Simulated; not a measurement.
# MoHfRb2F6, PBEsol: a self-consistent calculation at fixed positions

Program: an electronic-structure code (development build), plane waves with its own PAW datasets. The cell is a known structure type with other elements put in, at an estimated volume. It was generated, and needn't be a real material.

## Input

Lengths are in Å, energies in eV and positions fractional. Keys for the starting density, mixing and convergence are left out.

```yaml
crystal:
  lattice:
    - [0.0, 4.350356, 4.350356]
    - [4.350356, 0.0, 4.350356]
    - [4.350356, 4.350356, 0.0]
  atoms:
    - { symbol: Mo, position: [0.0, 0.0, 0.0] }
    - { symbol: Hf, position: [0.5, 0.5, 0.5] }
    - { symbol: Rb, position: [0.25, 0.25, 0.25] }
    - { symbol: Rb, position: [0.75, 0.75, 0.75] }
    - { symbol: F, position: [0.773, 0.227, 0.227] }
    - { symbol: F, position: [0.227, 0.773, 0.227] }
    - { symbol: F, position: [0.227, 0.773, 0.773] }
    - { symbol: F, position: [0.773, 0.227, 0.773] }
    - { symbol: F, position: [0.227, 0.227, 0.773] }
    - { symbol: F, position: [0.773, 0.773, 0.227] }
kpoints:
  mp_grid: { grid: [4, 4, 4], shift: [0.0, 0.0, 0.0] }
magnetization:
  spin_polarized: false
scf:
  occupations: { method: fermi_dirac, width: 0.0828 }
  lower_state_search: "off"
hamiltonian:
  pseudopotentials: { kind: paw }
  xc: pbesol
total_charge: -1
basis:
  ecutwfc: 420
```

## Result

- Free energy: -31723.0045 eV per cell, -3172.3005 eV per atom (its zero depends on the PAW datasets)
- Energy extrapolated to zero smearing: -31722.8475 eV per cell
- Valence electrons: 101
- k-points at the start of the run: 8
- Spin: not polarised

Electrons near each atom are the smooth valence density's integral over a sphere (radii in Å: Mo 1.40, Hf 1.40, Rb 1.40, F 0.96). The spheres may overlap, only waves up to 11 Å⁻¹ are summed, and the values aren't ionic charges.

| Atom | Electrons |
|---|---|
| Mo 1 | 13.62 |
| Hf 2 | 23.94 |
| Rb 3 | 7.51 |
| Rb 4 | 7.51 |
| F 5 | 6.74 |
| F 6 | 6.74 |
| F 7 | 6.74 |
| F 8 | 6.74 |
| F 9 | 6.74 |
| F 10 | 6.74 |

Long-wave Fourier components of the smooth valence density, as its integral over the cell times exp(-iG·r), in electrons:

| h k l | d, Å | Re | Im |
|---|---|---|---|
| 0 0 1 | 5.023 | -5.41 | 0.00 |
| 0 1 0 | 5.023 | -5.41 | 0.00 |
| 1 0 0 | 5.023 | -5.41 | 0.00 |
| 1 1 1 | 5.023 | -5.41 | 0.00 |
| 0 1 1 | 4.350 | 32.4 | 0.00 |
| 1 0 1 | 4.350 | 32.4 | 0.00 |
| 1 1 0 | 4.350 | 32.4 | 0.00 |
| 1 2 1 | 3.076 | 24.1 | 0.00 |
| 2 1 1 | 3.076 | 24.1 | 0.00 |
| 0 1 -1 | 3.076 | 24.1 | 0.00 |
| 1 0 -1 | 3.076 | 24.1 | 0.00 |
| 1 1 2 | 3.076 | 24.1 | 0.00 |
| 1 -1 0 | 3.076 | 24.1 | 0.00 |
| 1 1 -1 | 2.623 | -10.4 | 0.00 |

This state isn't known to be the ground state.
